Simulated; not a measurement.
# C2Nd6, PBE: a self-consistent calculation at fixed positions

Program: an electronic-structure code (development build), plane waves with its own PAW datasets. The cell is a known structure type with other elements put in, at an estimated volume. It was generated, and needn't be a real material.

## Input

Lengths are in Å, energies in eV and positions fractional. Keys for the starting density, mixing and convergence are left out.

```yaml
crystal:
  lattice:
    - [0.0, 3.5242158, 3.5242158]
    - [7.04843159, 0.0, 7.04843159]
    - [3.5242158, 3.5242158, 0.0]
  atoms:
    - { symbol: C, position: [0.0, 0.0, 0.0] }
    - { symbol: C, position: [0.0, 0.5, 0.0] }
    - { symbol: Nd, position: [0.5, 0.25, 0.5], spin: 3.0 }
    - { symbol: Nd, position: [0.5, 0.75, 0.5], spin: 3.0 }
    - { symbol: Nd, position: [0.25, 0.125, 0.25], spin: 3.0 }
    - { symbol: Nd, position: [0.25, 0.625, 0.25], spin: 3.0 }
    - { symbol: Nd, position: [0.75, 0.375, 0.75], spin: 3.0 }
    - { symbol: Nd, position: [0.75, 0.875, 0.75], spin: 3.0 }
kpoints:
  mp_grid: { grid: [5, 3, 5], shift: [0.5, 0.0, 0.5] }
magnetization:
  spin_polarized: true
scf:
  occupations: { method: cold, width: 0.1691 }
hamiltonian:
  pseudopotentials: { kind: paw }
  xc: pbe
basis:
  ecutwfc: 420
```

## Result

- Free energy: -44481.3839 eV per cell, -5560.1730 eV per atom (its zero depends on the PAW datasets)
- Energy extrapolated to zero smearing: -44481.4067 eV per cell
- Valence electrons: 92
- k-points at the start of the run: 38 (the crystal's symmetry wasn't imposed)
- Spin: collinear
- Total spin moment of the cell: about 26.4 μB

Electrons near each atom are the smooth valence density's integral over a sphere (radii in Å: C 1.06, Nd 1.40). The spheres may overlap, only waves up to 11 Å⁻¹ are summed, and the values aren't ionic charges. The spin moments are the program's own, from other spheres that don't overlap.

| Atom | Electrons | Spin moment, μB |
|---|---|---|
| C 1 | 3.23 | -0.27 |
| C 2 | 3.23 | -0.27 |
| Nd 3 | 12.03 | 4.10 |
| Nd 4 | 12.03 | 4.10 |
| Nd 5 | 11.81 | 3.79 |
| Nd 6 | 11.81 | 3.79 |
| Nd 7 | 11.81 | 3.79 |
| Nd 8 | 11.81 | 3.79 |

Long-wave Fourier components of the smooth valence density, as its integral over the cell times exp(-iG·r), in electrons:

| h k l | d, Å | Re | Im |
|---|---|---|---|
| 0 0 1 | 4.069 | -11.9 | 0.00 |
| 1 0 0 | 4.069 | -11.9 | 0.00 |
| 1 2 1 | 4.069 | -11.9 | 0.00 |
| 0 2 0 | 4.069 | -11.9 | 0.00 |
| 1 0 1 | 3.524 | -10.2 | 0.00 |
| 0 2 1 | 3.524 | -10.2 | 0.00 |
| 1 2 0 | 3.524 | -10.2 | 0.00 |
| 1 0 -1 | 2.492 | 33.7 | 0.00 |
| 1 2 2 | 2.492 | 33.7 | 0.00 |
| 2 2 1 | 2.492 | 33.7 | 0.00 |
| 0 2 -1 | 2.492 | 33.7 | 0.00 |
| 1 -2 0 | 2.492 | 33.7 | 0.00 |
| 1 4 1 | 2.492 | 33.7 | 0.00 |
| 2 2 2 | 2.125 | -4.91 | 0.00 |

This state isn't known to be the ground state. An open f shell has many self-consistent states, and a run often ends in a higher one.
